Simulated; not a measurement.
# NdTl3, PBE with spin-orbit coupling: a self-consistent calculation at fixed positions

Program: an electronic-structure code (development build), plane waves with its own PAW datasets. The cell matches entry 1523452 of the Crystallography Open Database, at 1.019 times its volume per atom.

## Input

Lengths are in Å, energies in eV and positions fractional. Keys for the starting density, mixing and convergence are left out.

```yaml
crystal:
  lattice:
    - [4.76695908, 0.0, 0.0]
    - [0.0, 4.76695908, 0.0]
    - [0.0, 0.0, 4.76695908]
  atoms:
    - { symbol: Nd, position: [0.0, 0.0, 0.0], spin: 3, spin_axis: [-0.21018, 0.46739, -0.8587] }
    - { symbol: Tl, position: [0.0, 0.5, 0.5] }
    - { symbol: Tl, position: [0.5, 0.0, 0.5] }
    - { symbol: Tl, position: [0.5, 0.5, 0.0] }
kpoints:
  mp_grid: { grid: [4, 4, 4], shift: [0.0, 0.0, 0.0] }
magnetization:
  noncollinear: true
  spin_orbit: true
scf:
  occupations: { method: fermi_dirac }
hamiltonian:
  pseudopotentials: { kind: paw_fr }
  xc: pbe
basis:
  ecutwfc: 420
```

## Result

- Free energy: -41779.5196 eV per cell, -10444.8799 eV per atom (its zero depends on the PAW datasets)
- Energy extrapolated to zero smearing: -41779.4376 eV per cell
- Valence electrons: 53
- k-points at the start of the run: 36
- Spin: spinor wavefunctions
- Total spin moment of the cell: about (-1.9, 2.1, -2.0) μB

Electrons near each atom are the smooth valence density's integral over a sphere (radii in Å: Nd 1.40, Tl 1.40). The spheres may overlap, only waves up to 11 Å⁻¹ are summed, and the values aren't ionic charges. The spin moments are the program's own, under a smooth weight round each atom that overlaps its neighbours', so an atom can show some of a neighbour's spin and they needn't add up to the total.

| Atom | Electrons | Spin moment (x, y, z), μB |
|---|---|---|
| Nd 1 | 11.55 | -1.68, 1.81, -1.79 |
| Tl 2 | 11.35 | 0.00, 0.00, 0.00 |
| Tl 3 | 11.35 | 0.00, 0.00, 0.00 |
| Tl 4 | 11.35 | 0.00, 0.00, 0.00 |

Long-wave Fourier components of the smooth valence density, as its integral over the cell times exp(-iG·r), in electrons:

| h k l | d, Å | Re | Im |
|---|---|---|---|
| 0 0 1 | 4.767 | 0.10 | 0.00 |
| 0 1 0 | 4.767 | 0.10 | 0.00 |
| 1 0 0 | 4.767 | 0.10 | 0.00 |
| 0 1 1 | 3.371 | -0.33 | 0.00 |
| 0 1 -1 | 3.371 | -0.32 | 0.00 |
| 1 0 1 | 3.371 | -0.32 | 0.00 |
| 1 0 -1 | 3.371 | -0.33 | 0.00 |
| 1 1 0 | 3.371 | -0.33 | 0.00 |
| 1 -1 0 | 3.371 | -0.32 | 0.00 |
| 1 1 1 | 2.752 | 24.5 | 0.00 |
| 1 1 -1 | 2.752 | 24.5 | 0.00 |
| 1 -1 1 | 2.752 | 24.5 | 0.00 |
| 1 -1 -1 | 2.752 | 24.5 | 0.00 |
| 0 0 2 | 2.384 | 20.0 | 0.00 |

This state isn't known to be the ground state. An open f shell has many self-consistent states, and a run often ends in a higher one.
